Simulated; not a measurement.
# NiBi, HSE06: a self-consistent calculation at fixed positions

Program: an electronic-structure code (development build), plane waves with its own PAW datasets. The cell is a known structure type with other elements put in, at an estimated volume. It was generated, and needn't be a real material.

## Input

Lengths are in Å, energies in eV and positions fractional. Keys for the starting density, mixing and convergence are left out.

```yaml
crystal:
  lattice:
    - [3.484433, 0.0, 0.0]
    - [0.0, 3.484433, 0.0]
    - [0.0, 0.0, 3.484433]
  atoms:
    - { symbol: Ni, position: [0.0, 0.0, 0.0] }
    - { symbol: Bi, position: [0.5, 0.5, 0.5] }
kpoints:
  mp_grid: { grid: [3, 3, 3], shift: [0, 0, 0] }
magnetization:
  spin_polarized: false
scf:
  occupations: { method: fermi_dirac, width: 0.0108 }
hamiltonian:
  pseudopotentials: { kind: paw }
  xc: hse06
basis:
  ecutwfc: 420
```

## Result

The hybrid ran on the mesh above. Its free energy and density were then corrected to a 5×5×5 mesh, by adding the change that a PBE run showed between the two meshes.

- Free energy: -18237.3548 eV per cell, -9118.6774 eV per atom (its zero depends on the PAW datasets)
- Valence electrons: 33
- k-points at the start of the run: 4
- Spin: not polarised

Electrons near each atom are the smooth valence density's integral over a sphere (radii in Å: Ni 1.38, Bi 1.40). The spheres may overlap, only waves up to 11 Å⁻¹ are summed, and the values aren't ionic charges.

| Atom | Electrons |
|---|---|
| Ni 1 | 17.30 |
| Bi 2 | 12.70 |

Long-wave Fourier components of the smooth valence density, as the integral over the cell of the density times exp(-iG·r), in electrons:

| h k l | d, Å | Re | Im |
|---|---|---|---|
| 0 0 1 | 3.484 | 5.50 | 0.00 |
| 0 1 0 | 3.484 | 5.50 | 0.00 |
| 1 0 0 | 3.484 | 5.50 | 0.00 |
| 0 1 1 | 2.464 | 18.4 | 0.00 |
| 0 1 -1 | 2.464 | 18.4 | 0.00 |
| 1 0 1 | 2.464 | 18.4 | 0.00 |
| 1 0 -1 | 2.464 | 18.4 | 0.00 |
| 1 1 0 | 2.464 | 18.4 | 0.00 |
| 1 -1 0 | 2.464 | 18.4 | 0.00 |
| 1 1 1 | 2.012 | 6.17 | 0.00 |
| 1 1 -1 | 2.012 | 6.17 | 0.00 |
| 1 -1 1 | 2.012 | 6.17 | 0.00 |
| 1 -1 -1 | 2.012 | 6.17 | 0.00 |
| 0 0 2 | 1.742 | 12.7 | 0.00 |

This state isn't known to be the ground state. Spin polarisation was switched off, and a magnetic state may lie much lower.
